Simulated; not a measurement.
# Pt4Zr4P4, a composed functional: a self-consistent calculation at fixed positions

Program: an electronic-structure code (development build), plane waves with its own PAW datasets. The cell is a known structure type with other elements put in, at an estimated volume, with no exact symmetry. It was generated, and needn't be a real material.

## Input

Lengths are in Å, energies in eV and positions fractional. Keys for the starting density, mixing and convergence are left out.

```yaml
crystal:
  lattice:
    - [6.60981684, 0.028203, 0.07804562]
    - [0.01683791, 3.96397881, -0.01018264]
    - [0.08984613, -0.01963324, 7.68251661]
  atoms:
    - { symbol: Pt, position: [0.134944, 0.236293, 0.060301] }
    - { symbol: Pt, position: [0.365197, 0.747651, 0.565971] }
    - { symbol: Pt, position: [0.636144, 0.242539, 0.428794] }
    - { symbol: Pt, position: [0.866915, 0.748725, 0.937428] }
    - { symbol: Zr, position: [0.018732, 0.256163, 0.685265] }
    - { symbol: Zr, position: [0.470168, 0.746315, 0.18928] }
    - { symbol: Zr, position: [0.534502, 0.247572, 0.810584] }
    - { symbol: Zr, position: [0.97568, 0.747853, 0.322417] }
    - { symbol: P, position: [0.251062, 0.257242, 0.373663] }
    - { symbol: P, position: [0.235425, 0.734588, 0.879633] }
    - { symbol: P, position: [0.749611, 0.249651, 0.12864] }
    - { symbol: P, position: [0.747027, 0.751939, 0.619205] }
kpoints:
  mp_grid: { grid: [3, 5, 3], shift: [0.5, 0.0, 0.5] }
magnetization:
  spin_polarized: false
scf:
  occupations: { method: fermi_dirac }
  lower_state_search: "off"
hamiltonian:
  pseudopotentials: { kind: paw }
  xc: { exchange: slater, correlation: lyp }
basis:
  ecutwfc: 420
```

## Result

- Free energy: -67542.5556 eV per cell, -5628.5463 eV per atom (its zero depends on the PAW datasets)
- Energy extrapolated to zero smearing: -67542.4075 eV per cell
- Valence electrons: 140
- k-points at the start of the run: 23
- Spin: not polarised

Electrons near each atom are the smooth valence density's integral over a sphere (radii in Å: Pt 1.40, Zr 1.40, P 1.39). The spheres may overlap, only waves up to 11 Å⁻¹ are summed, and the values aren't ionic charges.

| Atom | Electrons |
|---|---|
| Pt 1 | 17.17 |
| Pt 2 | 17.13 |
| Pt 3 | 17.20 |
| Pt 4 | 17.17 |
| Zr 5 | 10.06 |
| Zr 6 | 10.06 |
| Zr 7 | 10.02 |
| Zr 8 | 10.07 |
| P 9 | 4.82 |
| P 10 | 4.87 |
| P 11 | 4.86 |
| P 12 | 4.85 |

Long-wave Fourier components of the smooth valence density, as its integral over the cell times exp(-iG·r), in electrons:

| h k l | d, Å | Re | Im |
|---|---|---|---|
| 0 0 1 | 7.681 | -0.45 | -0.35 |
| 1 0 0 | 6.608 | 0.71 | 0.62 |
| 1 0 1 | 5.069 | 22.2 | 0.50 |
| 1 0 -1 | 4.952 | 22.4 | -1.29 |
| 0 1 0 | 3.964 | 0.63 | 0.07 |
| 0 0 2 | 3.840 | 15.1 | 1.30 |
| 0 1 -1 | 3.530 | 1.08 | 0.23 |
| 0 1 1 | 3.515 | 0.03 | -1.26 |
| 1 1 0 | 3.412 | 1.10 | 0.29 |
| 1 -1 0 | 3.386 | -0.99 | -0.03 |
| 1 0 2 | 3.355 | -18.6 | -0.28 |
| 2 0 0 | 3.304 | 10.4 | -0.29 |
| 1 0 -2 | 3.287 | 22.4 | -1.52 |
| 1 1 1 | 3.127 | -22.8 | -1.51 |

This state isn't known to be the ground state.
